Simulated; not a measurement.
# As2Li2O6, r2SCAN: a self-consistent calculation at fixed positions

Program: an electronic-structure code (development build), plane waves with its own PAW datasets. The cell is strained, with displaced atoms. It was generated, and needn't be a real material.

## Input

Lengths are in Å, energies in eV and positions fractional. Keys for the starting density, mixing and convergence are left out.

```yaml
crystal:
  lattice:
    - [2.357202, 4.068012, -0.01746]
    - [-2.334095, 4.054671, -0.009704]
    - [-0.015343, -2.723012, 4.629974]
  atoms:
    - { symbol: As, position: [0.323872, 0.341542, 0.004771] }
    - { symbol: As, position: [0.674592, 0.650665, 0.983327] }
    - { symbol: Li, position: [0.122029, 0.13149, 0.407895] }
    - { symbol: Li, position: [0.878387, 0.852733, 0.573127] }
    - { symbol: O, position: [0.277836, 0.561666, 0.788853] }
    - { symbol: O, position: [0.920677, 0.296777, 0.766711] }
    - { symbol: O, position: [0.530858, 0.947908, 0.766009] }
    - { symbol: O, position: [0.721172, 0.420432, 0.217216] }
    - { symbol: O, position: [0.080519, 0.69319, 0.210737] }
    - { symbol: O, position: [0.444644, 0.070366, 0.210117] }
kpoints:
  mp_grid: { grid: [5, 5, 4], shift: [0.0, 0.0, 0.5] }
magnetization:
  spin_polarized: false
scf:
  occupations: { method: gaussian, width: 0.0539 }
hamiltonian:
  pseudopotentials: { kind: paw }
  xc: r2scan
basis:
  ecutwfc: 500
```

## Result

- Free energy: -13551.6633 eV per cell, -1355.1663 eV per atom (its zero depends on the PAW datasets)
- Energy extrapolated to zero smearing: -13551.6633 eV per cell
- Valence electrons: 72
- k-points at the start of the run: 50
- Spin: not polarised

Electrons near each atom are the smooth valence density's integral over a sphere (radii in Å: As 1.40, Li 1.40, O 0.95). The spheres may overlap, only waves up to 11 Å⁻¹ are summed, and the values aren't ionic charges.

| Atom | Electrons |
|---|---|
| As 1 | 17.30 |
| As 2 | 16.39 |
| Li 3 | 3.76 |
| Li 4 | 3.52 |
| O 5 | 5.92 |
| O 6 | 5.94 |
| O 7 | 5.86 |
| O 8 | 5.86 |
| O 9 | 5.98 |
| O 10 | 5.89 |

Long-wave Fourier components of the smooth valence density, as the integral over the cell of the density times exp(-iG·r), in electrons:

| h k l | d, Å | Re | Im |
|---|---|---|---|
| 0 0 1 | 4.621 | 26.2 | 0.90 |
| 1 1 -1 | 3.904 | -12.8 | 1.41 |
| 1 0 0 | 3.901 | -9.75 | -0.84 |
| 0 1 0 | 3.889 | -12.9 | -1.36 |
| 1 0 -1 | 3.521 | -12.2 | -0.33 |
| 0 1 -1 | 3.499 | -13.8 | -0.01 |
| 1 1 0 | 3.494 | -12.8 | -0.13 |
| 1 1 -2 | 2.645 | -12.0 | 0.08 |
| 0 1 1 | 2.633 | -13.9 | -0.53 |
| 1 0 1 | 2.631 | -11.1 | -1.43 |
| 2 1 -1 | 2.351 | 10.9 | -0.19 |
| 1 -1 0 | 2.346 | 6.30 | -0.99 |
| 1 2 -1 | 2.339 | 10.0 | 0.25 |
| 0 0 2 | 2.310 | -2.24 | -0.32 |

This state isn't known to be the ground state.
